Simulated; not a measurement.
# Hf2Ge4, r2SCAN: a self-consistent calculation at fixed positions

Program: an electronic-structure code (development build), plane waves with its own PAW datasets. The cell is strained, with displaced atoms. It was generated, and needn't be a real material.

## Input

Lengths are in Å, energies in eV and positions fractional. Keys for the starting density, mixing and convergence are left out.

```yaml
crystal:
  lattice:
    - [3.730918, 0.018282, 0.000645]
    - [1.829512, -7.40718, -0.050493]
    - [-0.000639, -0.025603, -3.728384]
  atoms:
    - { symbol: Hf, position: [0.090089, 0.788274, 0.750814] }
    - { symbol: Hf, position: [0.886081, 0.231225, 0.248519] }
    - { symbol: Ge, position: [0.738365, 0.483427, 0.745046] }
    - { symbol: Ge, position: [0.275122, 0.48981, 0.261195] }
    - { symbol: Ge, position: [0.431213, 0.106946, 0.740255] }
    - { symbol: Ge, position: [0.569393, 0.878383, 0.21422] }
kpoints:
  mp_grid: { grid: [5, 3, 5], shift: [0.5, 0.0, 0.0] }
magnetization:
  spin_polarized: false
scf:
  occupations: { method: fermi_dirac, width: 0.1076 }
  lower_state_search: "off"
hamiltonian:
  pseudopotentials: { kind: paw }
  xc: r2scan
basis:
  ecutwfc: 500
```

## Result

- Free energy: -48680.0235 eV per cell, -8113.3373 eV per atom (its zero depends on the PAW datasets)
- Energy extrapolated to zero smearing: -48679.9990 eV per cell
- Valence electrons: 108
- k-points at the start of the run: 38
- Spin: not polarised

Electrons near each atom are the smooth valence density's integral over a sphere (radii in Å: Hf 1.40, Ge 1.40). The spheres may overlap, only waves up to 11 Å⁻¹ are summed, and the values aren't ionic charges.

| Atom | Electrons |
|---|---|
| Hf 1 | 24.04 |
| Hf 2 | 24.21 |
| Ge 3 | 13.30 |
| Ge 4 | 13.30 |
| Ge 5 | 13.30 |
| Ge 6 | 13.32 |

Long-wave Fourier components of the smooth valence density, as the integral over the cell of the density times exp(-iG·r), in electrons:

| h k l | d, Å | Re | Im |
|---|---|---|---|
| 0 1 0 | 7.415 | 2.17 | -1.82 |
| 0 0 1 | 3.728 | 0.95 | 0.23 |
| 0 2 0 | 3.708 | -12.5 | 8.41 |
| 1 0 0 | 3.626 | 9.22 | 2.50 |
| 1 1 0 | 3.610 | 10.8 | -0.42 |
| 0 1 1 | 3.349 | -20.5 | 5.10 |
| 0 1 -1 | 3.313 | 24.8 | -1.08 |
| 1 -1 0 | 2.992 | -21.4 | -1.97 |
| 1 2 0 | 2.964 | -32.0 | -0.41 |
| 0 2 1 | 2.647 | 4.70 | 5.37 |
| 0 2 -1 | 2.611 | -6.97 | -0.47 |
| 1 0 -1 | 2.604 | -9.41 | -0.46 |
| 1 1 1 | 2.597 | -9.94 | -1.15 |
| 1 0 1 | 2.595 | 7.38 | 3.38 |

This state isn't known to be the ground state.
